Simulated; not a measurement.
# CuCd2P2O8, r2SCAN +U: a self-consistent calculation at fixed positions

Program: an electronic-structure code (development build), plane waves with its own PAW datasets. The cell matches entry 2016837 of the Crystallography Open Database, at 0.969 times its volume per atom.

## Input

Lengths are in Å, energies in eV and positions fractional. Keys for the starting density, mixing and convergence are left out.

```yaml
crystal:
  lattice:
    - [4.74871358, 0.0, 0.0]
    - [1.89570483, 5.18698633, 0.0]
    - [0.4258126, 1.76501673, 6.3998075]
  atoms:
    - { symbol: Cu, position: [0.0, 0.0, 0.0] }
    - { symbol: Cd, position: [0.2932, 0.28014, 0.31066] }
    - { symbol: Cd, position: [0.7068, 0.71986, 0.68934] }
    - { symbol: P, position: [0.37203, 0.3199, 0.78682] }
    - { symbol: P, position: [0.62797, 0.6801, 0.21318] }
    - { symbol: O, position: [0.798, 0.3928, 0.3243] }
    - { symbol: O, position: [0.202, 0.6072, 0.6757] }
    - { symbol: O, position: [0.311, 0.6921, 0.1636] }
    - { symbol: O, position: [0.689, 0.3079, 0.8364] }
    - { symbol: O, position: [0.2297, 0.2256, 0.9932] }
    - { symbol: O, position: [0.7703, 0.7744, 0.0068] }
    - { symbol: O, position: [0.3801, 0.1346, 0.6523] }
    - { symbol: O, position: [0.6199, 0.8654, 0.3477] }
kpoints:
  mp_grid: { grid: [4, 4, 3], shift: [0.5, 0.0, 0.5] }
magnetization:
  spin_polarized: false
scf:
  occupations: { method: fermi_dirac }
  lower_state_search: "off"
hamiltonian:
  pseudopotentials: { kind: paw }
  xc: r2scan
  hubbard:
    projectors: all-electron-ortho-atomic
    sites: [{ species: Cu, l: d, u: 3.02, j: 0.82 }]
basis:
  ecutwfc: 500
```

## Result

- Free energy: -29237.8414 eV per cell, -2249.0647 eV per atom (its zero depends on the PAW datasets)
- Energy extrapolated to zero smearing: -29237.7751 eV per cell
- Valence electrons: 117
- k-points at the start of the run: 24
- Spin: not polarised

Electrons near each atom are the smooth valence density's integral over a sphere (radii in Å: Cu 1.40, Cd 1.40, P 1.39, O 0.95). The spheres may overlap, only waves up to 11 Å⁻¹ are summed, and the values aren't ionic charges.

| Atom | Electrons |
|---|---|
| Cu 1 | 19.12 |
| Cd 2 | 18.68 |
| Cd 3 | 18.68 |
| P 4 | 10.12 |
| P 5 | 10.12 |
| O 6 | 5.94 |
| O 7 | 5.94 |
| O 8 | 5.95 |
| O 9 | 5.95 |
| O 10 | 5.97 |
| O 11 | 5.97 |
| O 12 | 5.96 |
| O 13 | 5.96 |

Eigenvalues of the Hubbard occupation matrices (for one spin):

- Cu 1 3d: 0.74 0.98 1.00 1.00 1.00

Long-wave Fourier components of the smooth valence density, as the integral over the cell of the density times exp(-iG·r), in electrons:

| h k l | d, Å | Re | Im |
|---|---|---|---|
| 0 0 1 | 6.400 | 11.5 | 0.00 |
| 0 1 0 | 5.000 | 4.31 | 0.00 |
| 0 1 1 | 4.574 | 2.38 | 0.00 |
| 1 0 0 | 4.458 | -3.35 | 0.00 |
| 1 1 0 | 4.087 | -20.1 | 0.00 |
| 1 1 1 | 3.782 | 24.3 | 0.00 |
| 1 0 -1 | 3.714 | 37.4 | 0.00 |
| 1 0 1 | 3.604 | 3.00 | 0.00 |
| 0 1 -1 | 3.513 | 30.8 | 0.00 |
| 0 0 2 | 3.200 | -12.2 | 0.00 |
| 1 1 -1 | 3.184 | 23.6 | 0.00 |
| 0 1 2 | 3.095 | 51.0 | 0.00 |
| 1 -1 0 | 2.878 | 38.0 | 0.00 |
| 1 -1 -1 | 2.814 | 6.85 | 0.00 |

This state isn't known to be the ground state.
